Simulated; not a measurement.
# YPd2Si2, PBE0: a self-consistent calculation at fixed positions

Program: an electronic-structure code (development build), plane waves with its own PAW datasets. The cell is strained, with displaced atoms. It was generated, and needn't be a real material.

## Input

Lengths are in Å, energies in eV and positions fractional. Keys for the starting density, mixing and convergence are left out.

```yaml
crystal:
  lattice:
    - [0.009022, 4.194846, -0.031008]
    - [4.151658, 0.009022, -0.029033]
    - [2.114975, 2.138926, -5.097732]
  atoms:
    - { symbol: "Y", position: [0.001683, 0.001396, 0.996297] }
    - { symbol: Pd, position: [0.755264, 0.245794, 0.503572] }
    - { symbol: Pd, position: [0.242105, 0.779881, 0.497075] }
    - { symbol: Si, position: [0.37193, 0.377194, 0.258033] }
    - { symbol: Si, position: [0.631055, 0.633261, 0.74434] }
kpoints:
  mp_grid: { grid: [3, 3, 2], shift: [0, 0, 0] }
magnetization:
  spin_polarized: false
scf:
  occupations: { method: gaussian, width: 0.0591 }
hamiltonian:
  pseudopotentials: { kind: paw }
  xc: pbe0
basis:
  ecutwfc: 420
```

## Result

The hybrid ran on the mesh above. Its free energy and density were then corrected to a 5×5×4 mesh, by adding the change that a PBE run showed between the two meshes.

- Free energy: -19078.1276 eV per cell, -3815.6255 eV per atom (its zero depends on the PAW datasets)
- Valence electrons: 55
- k-points at the start of the run: 10
- Spin: not polarised

Electrons near each atom are the smooth valence density's integral over a sphere (radii in Å: Y 1.40, Pd 1.40, Si 1.40). The spheres may overlap, only waves up to 11 Å⁻¹ are summed, and the values aren't ionic charges.

| Atom | Electrons |
|---|---|
| Y 1 | 8.71 |
| Pd 2 | 17.65 |
| Pd 3 | 17.66 |
| Si 4 | 3.64 |
| Si 5 | 3.62 |

Long-wave Fourier components of the smooth valence density, as its integral over the cell times exp(-iG·r), in electrons:

| h k l | d, Å | Re | Im |
|---|---|---|---|
| 0 0 1 | 5.067 | -22.8 | 0.25 |
| 1 0 1 | 3.896 | 2.35 | 0.12 |
| 0 1 1 | 3.860 | 1.70 | 0.40 |
| 1 0 0 | 3.856 | 5.23 | -0.04 |
| 0 1 0 | 3.823 | 6.99 | -0.21 |
| 1 1 1 | 2.957 | -16.0 | 1.65 |
| 1 -1 0 | 2.944 | -15.7 | -2.00 |
| 1 0 2 | 2.650 | 7.14 | 0.14 |
| 0 1 2 | 2.638 | 6.75 | 0.01 |
| 1 0 -1 | 2.612 | 4.84 | -0.15 |
| 0 1 -1 | 2.603 | 2.60 | 0.05 |
| 1 1 2 | 2.576 | 24.5 | -1.44 |
| 1 -1 1 | 2.546 | 23.9 | 1.82 |
| 1 -1 -1 | 2.545 | 24.0 | 1.71 |

This state isn't known to be the ground state.
